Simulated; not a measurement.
# O2SrAl2, PBE: a self-consistent calculation at fixed positions

Program: an electronic-structure code (development build), plane waves with its own PAW datasets. The cell is a known structure type with other elements put in, at an estimated volume. It was generated, and needn't be a real material.

## Input

Lengths are in Å, energies in eV and positions fractional. Keys for the starting density, mixing and convergence are left out.

```yaml
crystal:
  lattice:
    - [0.0, 3.80015, 0.0]
    - [3.80015, 0.0, 0.0]
    - [1.900075, 1.900075, -4.767229]
  atoms:
    - { symbol: O, position: [0.378, 0.378, 0.244] }
    - { symbol: O, position: [0.622, 0.622, 0.756] }
    - { symbol: Sr, position: [0.0, 0.0, 0.0] }
    - { symbol: Al, position: [0.75, 0.25, 0.5] }
    - { symbol: Al, position: [0.25, 0.75, 0.5] }
kpoints:
  mp_grid: { grid: [5, 5, 4], shift: [0.5, 0.5, 0.0] }
magnetization:
  spin_polarized: false
scf:
  occupations: { method: fermi_dirac }
  lower_state_search: "off"
hamiltonian:
  pseudopotentials: { kind: paw }
  xc: pbe
basis:
  ecutwfc: 420
```

## Result

- Free energy: -5751.6223 eV per cell, -1150.3245 eV per atom (its zero depends on the PAW datasets)
- Energy extrapolated to zero smearing: -5751.5929 eV per cell
- Valence electrons: 28
- k-points at the start of the run: 33
- Spin: not polarised

Electrons near each atom are the smooth valence density's integral over a sphere (radii in Å: O 0.95, Sr 1.40, Al 1.40). The spheres may overlap, only waves up to 11 Å⁻¹ are summed, and the values aren't ionic charges.

| Atom | Electrons |
|---|---|
| O 1 | 5.54 |
| O 2 | 5.54 |
| Sr 3 | 8.26 |
| Al 4 | 2.28 |
| Al 5 | 2.28 |

Long-wave Fourier components of the smooth valence density, as its integral over the cell times exp(-iG·r), in electrons:

| h k l | d, Å | Re | Im |
|---|---|---|---|
| 0 0 1 | 4.767 | 4.31 | 0.00 |
| 0 1 0 | 3.530 | -1.43 | 0.00 |
| 0 1 1 | 3.530 | -1.43 | 0.00 |
| 1 0 0 | 3.530 | -1.43 | 0.00 |
| 1 0 1 | 3.530 | -1.43 | 0.00 |
| 1 1 1 | 2.687 | 11.8 | 0.00 |
| 1 -1 0 | 2.687 | 11.8 | 0.00 |
| 0 1 2 | 2.438 | 8.39 | 0.00 |
| 0 1 -1 | 2.438 | 8.39 | 0.00 |
| 1 0 2 | 2.438 | 8.39 | 0.00 |
| 1 0 -1 | 2.438 | 8.39 | 0.00 |
| 0 0 2 | 2.384 | -3.96 | 0.00 |
| 1 1 0 | 2.341 | 3.55 | 0.00 |
| 1 1 2 | 2.341 | 3.54 | 0.00 |

This state isn't known to be the ground state.
